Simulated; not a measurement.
# H4Cl4Ba4, r2SCAN: a self-consistent calculation at fixed positions

Program: an electronic-structure code (development build), plane waves with its own PAW datasets. The cell is a crystal's, with a point defect. It was generated, and needn't be a real material.

## Input

Lengths are in Å, energies in eV and positions fractional. Keys for the starting density, mixing and convergence are left out.

```yaml
crystal:
  lattice:
    - [4.489746, -0.018562, -7.409192]
    - [-0.072515, 4.651845, -0.032754]
    - [4.324292, -0.126468, 7.308749]
  atoms:
    - { symbol: H, position: [0.291089, 0.246028, 0.949485] }
    - { symbol: Cl, position: [0.799985, 0.247386, 0.447128] }
    - { symbol: Cl, position: [0.207874, 0.750445, 0.54887] }
    - { symbol: Cl, position: [0.710341, 0.758875, 0.054388] }
    - { symbol: Ba, position: [0.009063, 0.24078, 0.223869] }
    - { symbol: Ba, position: [0.535948, 0.247699, 0.72788] }
    - { symbol: Ba, position: [0.483248, 0.752539, 0.279724] }
    - { symbol: Ba, position: [0.97209, 0.760184, 0.756968] }
    - { symbol: Cl, position: [0.370714, 0.250434, 0.382521] }
    - { symbol: H, position: [0.883205, 0.241498, 0.877695] }
    - { symbol: H, position: [0.123248, 0.737366, 0.129336] }
    - { symbol: H, position: [0.624223, 0.757143, 0.627916] }
kpoints:
  mp_grid: { grid: [3, 4, 3], shift: [0.0, 0.5, 0.0] }
magnetization:
  spin_polarized: false
scf:
  occupations: { method: fermi_dirac }
  lower_state_search: "off"
hamiltonian:
  pseudopotentials: { kind: paw }
  xc: r2scan
basis:
  ecutwfc: 500
```

## Result

- Free energy: -28275.5902 eV per cell, -2356.2992 eV per atom (its zero depends on the PAW datasets)
- Energy extrapolated to zero smearing: -28275.5902 eV per cell
- Valence electrons: 72
- k-points at the start of the run: 18
- Spin: not polarised

Electrons near each atom are the smooth valence density's integral over a sphere (radii in Å: H 0.66, Cl 1.28, Ba 1.40). The spheres may overlap, only waves up to 11 Å⁻¹ are summed, and the values aren't ionic charges.

| Atom | Electrons |
|---|---|
| H 1 | 0.56 |
| Cl 2 | 6.24 |
| Cl 3 | 6.23 |
| Cl 4 | 6.23 |
| Ba 5 | 7.35 |
| Ba 6 | 7.38 |
| Ba 7 | 7.36 |
| Ba 8 | 7.29 |
| Cl 9 | 6.46 |
| H 10 | 0.65 |
| H 11 | 0.63 |
| H 12 | 0.65 |

Long-wave Fourier components of the smooth valence density, as the integral over the cell of the density times exp(-iG·r), in electrons:

| h k l | d, Å | Re | Im |
|---|---|---|---|
| 1 0 0 | 7.636 | -1.66 | 3.00 |
| 0 0 1 | 7.483 | -9.87 | -5.31 |
| 1 0 -1 | 7.357 | 6.74 | 4.97 |
| 0 1 0 | 4.650 | 1.36 | -0.02 |
| 1 0 1 | 4.404 | 0.85 | 8.25 |
| 2 0 -1 | 4.328 | -1.78 | -5.96 |
| 1 0 -2 | 4.244 | -0.75 | 4.88 |
| 0 1 -1 | 4.013 | 3.88 | 5.52 |
| 1 -1 0 | 4.008 | -0.93 | -0.75 |
| 1 1 -1 | 3.957 | 7.07 | -5.91 |
| 1 1 0 | 3.936 | 1.65 | 1.71 |
| 1 -1 -1 | 3.904 | -6.97 | 6.06 |
| 0 1 1 | 3.889 | -3.40 | 5.47 |
| 2 0 0 | 3.818 | 5.76 | 2.29 |

This state isn't known to be the ground state.
